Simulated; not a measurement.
# Si2YB3LiO6, r2SCAN: a self-consistent calculation at fixed positions

Program: an electronic-structure code (development build), plane waves with its own PAW datasets. The cell is a stack of two films. It was generated, and needn't be a real material.

## Input

Lengths are in Å, energies in eV and positions fractional. Keys for the starting density, mixing and convergence are left out.

```yaml
crystal:
  lattice:
    - [4.016482, 0.02909, 0.003126]
    - [1.720045, 3.647158, -0.002301]
    - [0.007714, -0.009896, 9.654933]
  atoms:
    - { symbol: Si, position: [0.225211, 0.569548, 0.25196] }
    - { symbol: Si, position: [0.560381, 0.916418, 0.089932] }
    - { symbol: "Y", position: [0.881791, 0.249015, 0.166288] }
    - { symbol: B, position: [0.585956, 0.084248, 0.451028] }
    - { symbol: B, position: [0.402806, 0.180906, 0.91182] }
    - { symbol: B, position: [0.733148, 0.527005, 0.566617] }
    - { symbol: Li, position: [0.011863, 0.910569, 0.74024] }
    - { symbol: O, position: [0.27171, 0.080513, 0.422219] }
    - { symbol: O, position: [0.585819, 0.400399, 0.479332] }
    - { symbol: O, position: [0.554045, 0.015416, 0.805016] }
    - { symbol: O, position: [0.904448, 0.380405, 0.667207] }
    - { symbol: O, position: [0.724621, 0.849065, 0.557251] }
    - { symbol: O, position: [0.056252, 0.183559, 0.91524] }
kpoints:
  mp_grid: { grid: [5, 5, 2], shift: [0.5, 0.0, 0.5] }
magnetization:
  spin_polarized: false
scf:
  occupations: { method: fermi_dirac }
hamiltonian:
  pseudopotentials: { kind: paw }
  xc: r2scan
basis:
  ecutwfc: 500
```

## Result

- Free energy: -9218.6754 eV per cell, -709.1289 eV per atom (its zero depends on the PAW datasets)
- Energy extrapolated to zero smearing: -9218.6136 eV per cell
- Valence electrons: 67
- k-points at the start of the run: 25
- Spin: not polarised

Electrons near each atom are the smooth valence density's integral over a sphere (radii in Å: Si 1.40, Y 1.40, B 1.15, Li 1.40, O 0.95). The spheres may overlap, only waves up to 11 Å⁻¹ are summed, and the values aren't ionic charges.

| Atom | Electrons |
|---|---|
| Si 1 | 3.39 |
| Si 2 | 3.73 |
| Y 3 | 9.61 |
| B 4 | 6.18 |
| B 5 | 5.13 |
| B 6 | 7.29 |
| Li 7 | 3.65 |
| O 8 | 5.85 |
| O 9 | 6.25 |
| O 10 | 5.92 |
| O 11 | 6.01 |
| O 12 | 6.19 |
| O 13 | 5.76 |

Long-wave Fourier components of the smooth valence density, as its integral over the cell times exp(-iG·r), in electrons:

| h k l | d, Å | Re | Im |
|---|---|---|---|
| 0 0 1 | 9.655 | -7.30 | 2.67 |
| 0 0 2 | 4.827 | 4.24 | -2.20 |
| 0 1 0 | 3.635 | 8.82 | -15.6 |
| 1 0 0 | 3.620 | 1.14 | 10.1 |
| 1 1 0 | 3.407 | -4.91 | -10.6 |
| 0 1 -1 | 3.404 | 6.36 | -7.93 |
| 0 1 1 | 3.399 | 2.13 | -0.65 |
| 1 0 1 | 3.392 | 2.80 | -4.54 |
| 1 0 -1 | 3.387 | 11.1 | -5.52 |
| 0 0 3 | 3.218 | -13.6 | -0.47 |
| 1 1 1 | 3.213 | 0.79 | -8.89 |
| 1 1 -1 | 3.212 | 2.38 | 5.65 |
| 0 1 -2 | 2.906 | -3.71 | -9.24 |
| 0 1 2 | 2.901 | 3.06 | 8.15 |

This state isn't known to be the ground state.
